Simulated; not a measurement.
# Zn4Hg2, a composed functional: a self-consistent calculation at fixed positions

Program: an electronic-structure code (development build), plane waves with its own PAW datasets. The cell is a known structure type with other elements put in, then strained and with its atoms displaced. It was generated, and needn't be a real material.

## Input

Lengths are in Å, energies in eV and positions fractional. Keys for the starting density, mixing and convergence are left out.

```yaml
crystal:
  lattice:
    - [4.221565, 0.059219, -0.117546]
    - [0.059219, 4.155161, -0.128947]
    - [-0.189002, -0.207333, 6.483788]
  atoms:
    - { symbol: Zn, position: [0.01372, 0.004308, 0.997319] }
    - { symbol: Zn, position: [0.499504, 0.464836, 0.000571] }
    - { symbol: Hg, position: [0.520523, 0.033736, 0.738389] }
    - { symbol: Hg, position: [0.987535, 0.500729, 0.270629] }
    - { symbol: Zn, position: [0.495807, 0.012416, 0.279878] }
    - { symbol: Zn, position: [0.997517, 0.488525, 0.706664] }
kpoints:
  mp_grid: { grid: [4, 4, 3], shift: [0.0, 0.0, 0.5] }
magnetization:
  spin_polarized: false
scf:
  occupations: { method: gaussian, width: 0.0921 }
  lower_state_search: "off"
hamiltonian:
  pseudopotentials: { kind: paw }
  xc: { exchange: rpw86, correlation: pbe }
basis:
  ecutwfc: 420
```

## Result

- Free energy: -41181.3474 eV per cell, -6863.5579 eV per atom (its zero depends on the PAW datasets)
- Energy extrapolated to zero smearing: -41181.3431 eV per cell
- Valence electrons: 88
- k-points at the start of the run: 26
- Spin: not polarised

Electrons near each atom are the smooth valence density's integral over a sphere (radii in Å: Zn 1.40, Hg 1.40). The spheres may overlap, only waves up to 11 Å⁻¹ are summed, and the values aren't ionic charges.

| Atom | Electrons |
|---|---|
| Zn 1 | 11.35 |
| Zn 2 | 11.43 |
| Hg 3 | 18.71 |
| Hg 4 | 18.67 |
| Zn 5 | 11.13 |
| Zn 6 | 11.11 |

Long-wave Fourier components of the smooth valence density, as its integral over the cell times exp(-iG·r), in electrons:

| h k l | d, Å | Re | Im |
|---|---|---|---|
| 0 0 1 | 6.467 | 13.2 | 0.03 |
| 1 0 0 | 4.215 | 0.05 | 2.22 |
| 0 1 0 | 4.148 | -0.12 | -7.01 |
| 1 0 -1 | 3.625 | -0.52 | 9.00 |
| 0 1 -1 | 3.594 | -1.17 | -12.0 |
| 1 0 1 | 3.445 | -2.62 | -10.7 |
| 0 1 1 | 3.397 | 4.62 | 8.01 |
| 0 0 2 | 3.233 | -23.9 | 0.38 |
| 1 1 0 | 2.995 | -24.4 | 3.88 |
| 1 -1 0 | 2.919 | -24.4 | -4.73 |
| 1 1 -1 | 2.809 | 25.6 | -0.03 |
| 1 -1 1 | 2.666 | 20.0 | -1.79 |
| 1 -1 -1 | 2.656 | 22.4 | -2.11 |
| 1 0 -2 | 2.637 | 0.60 | -0.69 |

This state isn't known to be the ground state.
